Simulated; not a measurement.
# Hg2Pr2Cs2Se6, PBE: a self-consistent calculation at fixed positions

Program: an electronic-structure code (development build), plane waves with its own PAW datasets. The cell is a slab in vacuum. It was generated, and needn't be a real material.

## Input

Lengths are in Å, energies in eV and positions fractional. Keys for the starting density, mixing and convergence are left out.

```yaml
crystal:
  lattice:
    - [11.451594, 0.0, 0.0]
    - [-0.058523, 4.395805, 0.0]
    - [0.0, 0.0, 23.12738711]
  atoms:
    - { symbol: Hg, position: [0.742281, 0.177895, 0.57806297] }
    - { symbol: Hg, position: [0.255403, 0.218734, 0.51329476] }
    - { symbol: Pr, position: [0.989435, 0.716956, 0.54461462] }
    - { symbol: Pr, position: [0.500744, 0.719772, 0.54639936] }
    - { symbol: Cs, position: [0.743583, 0.188699, 0.37014156] }
    - { symbol: Cs, position: [0.254932, 0.710352, 0.36752963] }
    - { symbol: Se, position: [0.945911, 0.215765, 0.63238657] }
    - { symbol: Se, position: [0.448749, 0.181106, 0.45827744] }
    - { symbol: Se, position: [0.051147, 0.185572, 0.4563926] }
    - { symbol: Se, position: [0.538734, 0.209852, 0.63247037] }
    - { symbol: Se, position: [0.74333, 0.705271, 0.49887406] }
    - { symbol: Se, position: [0.247727, 0.680487, 0.58937046] }
kpoints:
  mp_grid: { grid: [2, 4, 1], shift: [0.0, 0.0, 0.0] }
magnetization:
  spin_polarized: false
scf:
  occupations: { method: fermi_dirac }
  lower_state_search: "off"
hamiltonian:
  pseudopotentials: { kind: paw }
  xc: pbe
efield:
  axis: 3
  dipole_correction: true
basis:
  ecutwfc: 420
```

## Result

- Free energy: -85663.2088 eV per cell, -7138.6007 eV per atom (its zero depends on the PAW datasets)
- Energy extrapolated to zero smearing: -85662.6861 eV per cell
- Valence electrons: 180
- k-points at the start of the run: 6
- Spin: not polarised

Electrons near each atom are the smooth valence density's integral over a sphere (radii in Å: Hg 1.40, Pr 1.40, Cs 1.40, Se 1.40). The spheres may overlap, only waves up to 11 Å⁻¹ are summed, and the values aren't ionic charges.

| Atom | Electrons |
|---|---|
| Hg 1 | 18.56 |
| Hg 2 | 18.61 |
| Pr 3 | 10.31 |
| Pr 4 | 10.34 |
| Cs 5 | 6.67 |
| Cs 6 | 6.67 |
| Se 7 | 14.91 |
| Se 8 | 15.04 |
| Se 9 | 15.00 |
| Se 10 | 14.92 |
| Se 11 | 15.02 |
| Se 12 | 14.91 |

Long-wave Fourier components of the smooth valence density, as its integral over the cell times exp(-iG·r), in electrons:

| h k l | d, Å | Re | Im |
|---|---|---|---|
| 0 0 1 | 23.127 | -155 | 28.9 |
| 0 0 2 | 11.564 | 95.0 | -44.9 |
| 1 0 0 | 11.451 | -3.06 | -0.06 |
| 1 0 1 | 10.262 | -5.92 | 1.84 |
| 1 0 -1 | 10.262 | 11.1 | 2.97 |
| 1 0 2 | 8.136 | 10.9 | -6.51 |
| 1 0 -2 | 8.136 | -14.1 | -8.65 |
| 0 0 3 | 7.709 | -33.1 | 41.2 |
| 1 0 3 | 6.395 | -9.79 | 10.2 |
| 1 0 -3 | 6.395 | 11.2 | 12.9 |
| 0 0 4 | 5.782 | -3.60 | -21.6 |
| 2 0 0 | 5.725 | -9.23 | 1.29 |
| 2 0 1 | 5.558 | 8.94 | 8.10 |
| 2 0 -1 | 5.558 | 11.6 | -9.70 |

This state isn't known to be the ground state.
